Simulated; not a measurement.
# Al4Tb2Ge2Ni, a composed functional: a self-consistent calculation at fixed positions

Program: an electronic-structure code (development build), plane waves with its own PAW datasets. The cell is disordered. It was generated, and needn't be a real material.

## Input

Lengths are in Å, energies in eV and positions fractional. Keys for the starting density, mixing and convergence are left out.

```yaml
crystal:
  lattice:
    - [6.327173, 0.335502, -0.947964]
    - [0.119849, 6.654295, 0.833524]
    - [-0.273753, 0.181592, 4.504111]
  atoms:
    - { symbol: Al, position: [0.691944, 0.092337, 0.477683] }
    - { symbol: Al, position: [0.990983, 0.94825, 0.923226] }
    - { symbol: Al, position: [0.650931, 0.587441, 0.106266] }
    - { symbol: Al, position: [0.899348, 0.786766, 0.409827] }
    - { symbol: Tb, position: [0.383572, 0.41662, 0.514187] }
    - { symbol: Tb, position: [0.934465, 0.39013, 0.799637] }
    - { symbol: Ge, position: [0.263164, 0.686187, 0.903406] }
    - { symbol: Ge, position: [0.376057, 0.913602, 0.279476] }
    - { symbol: Ni, position: [0.07111, 0.112186, 0.405346] }
kpoints:
  mp_grid: { grid: [3, 3, 4], shift: [0.5, 0.0, 0.5] }
magnetization:
  spin_polarized: false
scf:
  occupations: { method: fermi_dirac }
  lower_state_search: "off"
hamiltonian:
  pseudopotentials: { kind: paw }
  xc: { exchange: { b88: 0.7, slater: 0.3 }, correlation: vwn5 }
basis:
  ecutwfc: 420
```

## Result

- Free energy: -36518.7846 eV per cell, -4057.6427 eV per atom (its zero depends on the PAW datasets)
- Energy extrapolated to zero smearing: -36517.9631 eV per cell
- Valence electrons: 96
- k-points at the start of the run: 18
- Spin: not polarised

Electrons near each atom are the smooth valence density's integral over a sphere (radii in Å: Al 1.40, Tb 1.40, Ge 1.40, Ni 1.38). The spheres may overlap, only waves up to 11 Å⁻¹ are summed, and the values aren't ionic charges.

| Atom | Electrons |
|---|---|
| Al 1 | 2.28 |
| Al 2 | 2.44 |
| Al 3 | 2.16 |
| Al 4 | 2.34 |
| Tb 5 | 16.98 |
| Tb 6 | 17.02 |
| Ge 7 | 13.24 |
| Ge 8 | 12.99 |
| Ni 9 | 17.72 |

Long-wave Fourier components of the smooth valence density, as its integral over the cell times exp(-iG·r), in electrons:

| h k l | d, Å | Re | Im |
|---|---|---|---|
| 0 1 0 | 6.593 | -6.14 | -8.93 |
| 1 0 0 | 6.246 | 9.80 | -28.1 |
| 1 1 0 | 4.747 | 14.1 | -19.5 |
| 0 0 1 | 4.350 | -16.0 | 0.55 |
| 1 -1 0 | 4.348 | -3.42 | 12.7 |
| 1 0 -1 | 3.999 | 12.2 | -3.48 |
| 0 1 1 | 3.969 | -3.17 | -8.46 |
| 1 -1 -1 | 3.594 | -25.5 | 13.9 |
| 0 1 -1 | 3.367 | -10.0 | 45.6 |
| 0 2 0 | 3.296 | 9.18 | 9.98 |
| 1 1 -1 | 3.268 | 8.16 | -1.70 |
| 1 0 1 | 3.254 | -5.17 | 16.9 |
| 1 1 1 | 3.149 | -10.5 | -0.99 |
| 2 0 0 | 3.123 | 8.65 | 21.2 |

This state isn't known to be the ground state.
